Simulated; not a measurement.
# As2Au2Na4, r2SCAN: a self-consistent calculation at fixed positions

Program: an electronic-structure code (development build), plane waves with its own PAW datasets. The cell is a known structure type with other elements put in, then strained and with its atoms displaced. It was generated, and needn't be a real material.

## Input

Lengths are in Å, energies in eV and positions fractional. Keys for the starting density, mixing and convergence are left out.

```yaml
crystal:
  lattice:
    - [4.527654, 3.7067, -0.005297]
    - [4.566365, -3.7542, 0.007063]
    - [-0.001112, 0.009547, -5.725424]
  atoms:
    - { symbol: As, position: [0.168145, 0.788834, 0.736668] }
    - { symbol: As, position: [0.782065, 0.204683, 0.252698] }
    - { symbol: Au, position: [0.482349, 0.46051, 0.042197] }
    - { symbol: Au, position: [0.476303, 0.492824, 0.4879] }
    - { symbol: Na, position: [0.650465, 0.025912, 0.746731] }
    - { symbol: Na, position: [0.272305, 0.99643, 0.271094] }
    - { symbol: Na, position: [0.015013, 0.626211, 0.249326] }
    - { symbol: Na, position: [0.059396, 0.325494, 0.764526] }
kpoints:
  mp_grid: { grid: [3, 3, 3], shift: [0.5, 0.0, 0.5] }
magnetization:
  spin_polarized: false
scf:
  occupations: { method: cold, width: 0.1014 }
  lower_state_search: "off"
hamiltonian:
  pseudopotentials: { kind: paw }
  xc: r2scan
basis:
  ecutwfc: 500
```

## Result

- Free energy: -42014.2326 eV per cell, -5251.7791 eV per atom (its zero depends on the PAW datasets)
- Energy extrapolated to zero smearing: -42014.2326 eV per cell
- Valence electrons: 104
- k-points at the start of the run: 14
- Spin: not polarised

Electrons near each atom are the smooth valence density's integral over a sphere (radii in Å: As 1.40, Au 1.40, Na 1.40). The spheres may overlap, only waves up to 11 Å⁻¹ are summed, and the values aren't ionic charges.

| Atom | Electrons |
|---|---|
| As 1 | 13.95 |
| As 2 | 14.14 |
| Au 3 | 17.93 |
| Au 4 | 17.91 |
| Na 5 | 8.23 |
| Na 6 | 8.23 |
| Na 7 | 8.27 |
| Na 8 | 8.24 |

Long-wave Fourier components of the smooth valence density, as the integral over the cell of the density times exp(-iG·r), in electrons:

| h k l | d, Å | Re | Im |
|---|---|---|---|
| 0 1 0 | 5.798 | -19.0 | -7.17 |
| 1 0 0 | 5.739 | -13.9 | -7.97 |
| 0 0 1 | 5.725 | -2.33 | -5.53 |
| 1 1 0 | 4.547 | 38.9 | 12.8 |
| 0 1 -1 | 4.080 | 10.0 | -10.3 |
| 0 1 1 | 4.068 | -11.7 | 1.95 |
| 1 0 1 | 4.058 | 11.0 | 6.35 |
| 1 0 -1 | 4.048 | -9.48 | -2.65 |
| 1 -1 0 | 3.730 | -3.69 | -2.46 |
| 1 1 -1 | 3.561 | 1.34 | 9.91 |
| 1 1 1 | 3.560 | -6.18 | -5.74 |
| 1 -1 1 | 3.130 | -10.1 | -2.59 |
| 1 -1 -1 | 3.121 | 11.1 | 0.62 |
| 0 2 0 | 2.899 | 13.3 | 2.74 |

This state isn't known to be the ground state.
